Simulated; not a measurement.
# Ag6Cr2Ge2, PBE: a self-consistent calculation at fixed positions

Program: an electronic-structure code (development build), plane waves with its own PAW datasets. The cell is a known structure type with other elements put in, then strained and with its atoms displaced. It was generated, and needn't be a real material.

## Input

Lengths are in Å, energies in eV and positions fractional. Keys for the starting density, mixing and convergence are left out.

```yaml
crystal:
  lattice:
    - [5.849901, -0.148206, -0.043335]
    - [-3.053301, 5.577576, 0.00749]
    - [-3.011105, 1.89221, 5.817083]
  atoms:
    - { symbol: Ag, position: [0.878595, 0.699589, 0.752672] }
    - { symbol: Ag, position: [0.275516, 0.443543, 0.742348] }
    - { symbol: Ag, position: [0.552452, 0.087044, 0.740462] }
    - { symbol: Ag, position: [0.076114, 0.27465, 0.264083] }
    - { symbol: Ag, position: [0.706902, 0.577918, 0.256461] }
    - { symbol: Ag, position: [0.415113, 0.858342, 0.249755] }
    - { symbol: Cr, position: [0.320611, 0.660228, 0.99132] }
    - { symbol: Cr, position: [0.651803, 0.342002, 0.006978] }
    - { symbol: Ge, position: [0.073927, 0.95119, 0.184628] }
    - { symbol: Ge, position: [0.919876, 0.062047, 0.791514] }
kpoints:
  mp_grid: { grid: [4, 4, 3], shift: [0.0, 0.5, 0.0] }
magnetization:
  spin_polarized: false
scf:
  occupations: { method: fermi_dirac }
  lower_state_search: "off"
hamiltonian:
  pseudopotentials: { kind: paw }
  xc: pbe
basis:
  ecutwfc: 420
```

## Result

- Free energy: -60874.4642 eV per cell, -6087.4464 eV per atom (its zero depends on the PAW datasets)
- Energy extrapolated to zero smearing: -60874.2088 eV per cell
- Valence electrons: 170
- k-points at the start of the run: 24
- Spin: not polarised

Electrons near each atom are the smooth valence density's integral over a sphere (radii in Å: Ag 1.40, Cr 1.40, Ge 1.40). The spheres may overlap, only waves up to 11 Å⁻¹ are summed, and the values aren't ionic charges.

| Atom | Electrons |
|---|---|
| Ag 1 | 18.31 |
| Ag 2 | 18.34 |
| Ag 3 | 18.38 |
| Ag 4 | 18.23 |
| Ag 5 | 18.29 |
| Ag 6 | 18.38 |
| Cr 7 | 13.73 |
| Cr 8 | 13.58 |
| Ge 9 | 13.64 |
| Ge 10 | 13.82 |

Long-wave Fourier components of the smooth valence density, as its integral over the cell times exp(-iG·r), in electrons:

| h k l | d, Å | Re | Im |
|---|---|---|---|
| 0 0 1 | 5.800 | 29.3 | 0.77 |
| 0 1 0 | 5.252 | -3.42 | 4.76 |
| 1 -1 -1 | 5.057 | -1.10 | -0.80 |
| 1 0 0 | 4.838 | -0.84 | -0.26 |
| 0 1 1 | 4.635 | 4.71 | 2.80 |
| 1 -1 0 | 4.485 | 5.49 | 5.07 |
| 1 0 -1 | 4.404 | 5.03 | 0.81 |
| 0 1 -1 | 3.421 | -12.4 | 1.85 |
| 1 -1 -2 | 3.372 | -8.62 | -7.43 |
| 1 0 1 | 3.273 | -12.5 | -2.43 |
| 1 -2 -1 | 3.176 | 3.68 | 5.95 |
| 1 1 0 | 3.039 | 4.24 | -5.90 |
| 0 1 2 | 2.933 | -11.3 | -7.07 |
| 2 -1 -1 | 2.922 | 0.12 | -3.59 |

This state isn't known to be the ground state.
